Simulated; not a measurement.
# ThRh2, PBE: a self-consistent calculation at fixed positions

Program: an electronic-structure code (development build), plane waves with its own PAW datasets. The cell is a known structure type with other elements put in, then strained and with its atoms displaced. It was generated, and needn't be a real material.

## Input

Lengths are in Å, energies in eV and positions fractional. Keys for the starting density, mixing and convergence are left out.

```yaml
crystal:
  lattice:
    - [2.168184, 3.602302, -0.095687]
    - [-2.096939, 3.561169, -0.079764]
    - [-0.015434, -0.098182, 4.018903]
  atoms:
    - { symbol: Th, position: [0.997335, 0.956377, 0.007009] }
    - { symbol: Rh, position: [0.342411, 0.32004, 0.510518] }
    - { symbol: Rh, position: [0.694724, 0.668046, 0.520564] }
kpoints:
  mp_grid: { grid: [5, 5, 5], shift: [0.0, 0.0, 0.0] }
magnetization:
  spin_polarized: false
scf:
  occupations: { method: fermi_dirac }
  lower_state_search: "off"
hamiltonian:
  pseudopotentials: { kind: paw }
  xc: pbe
basis:
  ecutwfc: 420
```

## Result

- Free energy: -26041.2445 eV per cell, -8680.4148 eV per atom (its zero depends on the PAW datasets)
- Energy extrapolated to zero smearing: -26041.2214 eV per cell
- Valence electrons: 46
- k-points at the start of the run: 63
- Spin: not polarised

Electrons near each atom are the smooth valence density's integral over a sphere (radii in Å: Th 1.40, Rh 1.40). The spheres may overlap, only waves up to 11 Å⁻¹ are summed, and the values aren't ionic charges.

| Atom | Electrons |
|---|---|
| Th 1 | 8.56 |
| Rh 2 | 16.62 |
| Rh 3 | 16.65 |

Long-wave Fourier components of the smooth valence density, as its integral over the cell times exp(-iG·r), in electrons:

| h k l | d, Å | Re | Im |
|---|---|---|---|
| 0 0 1 | 4.015 | -19.8 | 2.29 |
| 1 0 0 | 3.695 | -5.57 | 1.40 |
| 0 1 0 | 3.633 | -6.17 | 1.04 |
| 1 1 0 | 3.578 | -9.34 | 2.69 |
| 1 0 -1 | 2.762 | 12.6 | 0.01 |
| 1 1 -1 | 2.739 | 14.0 | 1.23 |
| 0 1 -1 | 2.720 | 12.3 | 2.24 |
| 1 0 1 | 2.678 | 10.8 | -1.79 |
| 0 1 1 | 2.669 | 11.1 | 0.16 |
| 1 1 1 | 2.609 | 14.0 | -1.36 |
| 1 -1 0 | 2.132 | 15.9 | -2.61 |
| 2 1 0 | 2.099 | 15.1 | -2.38 |
| 1 2 0 | 2.065 | 14.8 | 0.03 |
| 0 0 2 | 2.008 | 13.9 | -2.64 |

This state isn't known to be the ground state.
